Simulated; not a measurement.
# MgLiOAu, PBE: a self-consistent calculation at fixed positions

Program: an electronic-structure code (development build), plane waves with its own PAW datasets. The cell is a known structure type with other elements put in, then strained and with its atoms displaced. It was generated, and needn't be a real material.

## Input

Lengths are in Å, energies in eV and positions fractional. Keys for the starting density, mixing and convergence are left out.

```yaml
crystal:
  lattice:
    - [0.06636, 2.826387, 2.826793]
    - [3.134734, -0.072526, 2.965679]
    - [3.077504, 2.908043, -0.015295]
  atoms:
    - { symbol: Mg, position: [0.500229, 0.523758, 0.472942] }
    - { symbol: Li, position: [0.756691, 0.749615, 0.751769] }
    - { symbol: O, position: [0.990609, 0.980904, 0.012517] }
    - { symbol: Au, position: [0.266376, 0.220686, 0.295089] }
kpoints:
  mp_grid: { grid: [5, 5, 5], shift: [0.5, 0.5, 0.0] }
magnetization:
  spin_polarized: false
scf:
  occupations: { method: fermi_dirac }
  lower_state_search: "off"
hamiltonian:
  pseudopotentials: { kind: paw }
  xc: pbe
basis:
  ecutwfc: 420
```

## Result

- Free energy: -15843.7967 eV per cell, -3960.9492 eV per atom (its zero depends on the PAW datasets)
- Energy extrapolated to zero smearing: -15843.7899 eV per cell
- Valence electrons: 38
- k-points at the start of the run: 63
- Spin: not polarised

Electrons near each atom are the smooth valence density's integral over a sphere (radii in Å: Mg 1.40, Li 1.40, O 0.95, Au 1.40). The spheres may overlap, only waves up to 11 Å⁻¹ are summed, and the values aren't ionic charges.

| Atom | Electrons |
|---|---|
| Mg 1 | 9.35 |
| Li 2 | 2.84 |
| O 3 | 5.42 |
| Au 4 | 17.99 |

Long-wave Fourier components of the smooth valence density, as its integral over the cell times exp(-iG·r), in electrons:

| h k l | d, Å | Re | Im |
|---|---|---|---|
| 0 1 0 | 3.519 | -0.25 | -9.36 |
| 0 0 1 | 3.432 | -6.26 | -12.2 |
| 1 1 1 | 3.399 | -0.22 | 11.1 |
| 1 0 0 | 3.302 | -3.88 | -10.4 |
| 0 1 1 | 3.071 | -2.10 | 1.57 |
| 1 0 1 | 2.900 | -1.09 | 5.41 |
| 1 1 0 | 2.899 | -1.93 | -1.14 |
| 1 2 1 | 2.153 | 18.5 | -0.30 |
| 1 1 2 | 2.114 | 17.3 | -2.50 |
| 0 1 -1 | 2.107 | 17.1 | 2.23 |
| 1 -1 0 | 2.104 | 17.8 | -1.56 |
| 1 0 -1 | 2.066 | 17.6 | 0.70 |
| 2 1 1 | 1.998 | 16.8 | -1.69 |
| 0 2 1 | 1.861 | -3.35 | 5.81 |

This state isn't known to be the ground state.
